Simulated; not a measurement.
# Lu2Rb2O2, r2SCAN: a self-consistent calculation at fixed positions

Program: an electronic-structure code (development build), plane waves with its own PAW datasets. The cell is a known structure type with other elements put in, then strained and with its atoms displaced. It was generated, and needn't be a real material.

## Input

Lengths are in Å, energies in eV and positions fractional. Keys for the starting density, mixing and convergence are left out.

```yaml
crystal:
  lattice:
    - [4.195644, 0.080285, -0.03243]
    - [0.080285, 4.057339, 0.106874]
    - [-0.071966, 0.237163, 8.624362]
  atoms:
    - { symbol: Lu, position: [0.730222, 0.692398, 0.371855] }
    - { symbol: Lu, position: [0.229586, 0.24056, 0.640778] }
    - { symbol: Rb, position: [0.224474, 0.252138, 0.172081] }
    - { symbol: Rb, position: [0.72668, 0.73729, 0.829073] }
    - { symbol: O, position: [0.764305, 0.267654, 0.485727] }
    - { symbol: O, position: [0.253432, 0.76949, 0.488912] }
kpoints:
  mp_grid: { grid: [4, 5, 2], shift: [0.0, 0.5, 0.0] }
magnetization:
  spin_polarized: false
scf:
  occupations: { method: fermi_dirac }
  lower_state_search: "off"
hamiltonian:
  pseudopotentials: { kind: paw }
  xc: r2scan
basis:
  ecutwfc: 500
```

## Result

- Free energy: -37182.5558 eV per cell, -6197.0926 eV per atom (its zero depends on the PAW datasets)
- Energy extrapolated to zero smearing: -37182.5182 eV per cell
- Valence electrons: 80
- k-points at the start of the run: 22
- Spin: not polarised

Electrons near each atom are the smooth valence density's integral over a sphere (radii in Å: Lu 1.40, Rb 1.40, O 0.95). The spheres may overlap, only waves up to 11 Å⁻¹ are summed, and the values aren't ionic charges.

| Atom | Electrons |
|---|---|
| Lu 1 | 23.15 |
| Lu 2 | 22.75 |
| Rb 3 | 7.53 |
| Rb 4 | 7.55 |
| O 5 | 5.75 |
| O 6 | 5.66 |

Long-wave Fourier components of the smooth valence density, as its integral over the cell times exp(-iG·r), in electrons:

| h k l | d, Å | Re | Im |
|---|---|---|---|
| 0 0 1 | 8.614 | -35.1 | 0.27 |
| 0 0 2 | 4.307 | -0.83 | 2.24 |
| 1 0 0 | 4.193 | 0.52 | 0.05 |
| 0 1 0 | 4.051 | -6.34 | -1.22 |
| 1 0 -1 | 3.796 | -19.9 | -3.37 |
| 0 1 1 | 3.745 | 22.3 | 5.19 |
| 1 0 1 | 3.744 | 19.4 | 1.14 |
| 0 1 -1 | 3.591 | -14.8 | -5.74 |
| 0 1 2 | 3.034 | -39.3 | -4.46 |
| 1 0 -2 | 3.031 | 40.7 | 7.93 |
| 1 0 2 | 2.978 | -40.4 | -2.53 |
| 1 1 0 | 2.973 | -31.1 | -14.4 |
| 0 1 -2 | 2.874 | 38.5 | 9.81 |
| 0 0 3 | 2.871 | 10.3 | -5.33 |

This state isn't known to be the ground state.
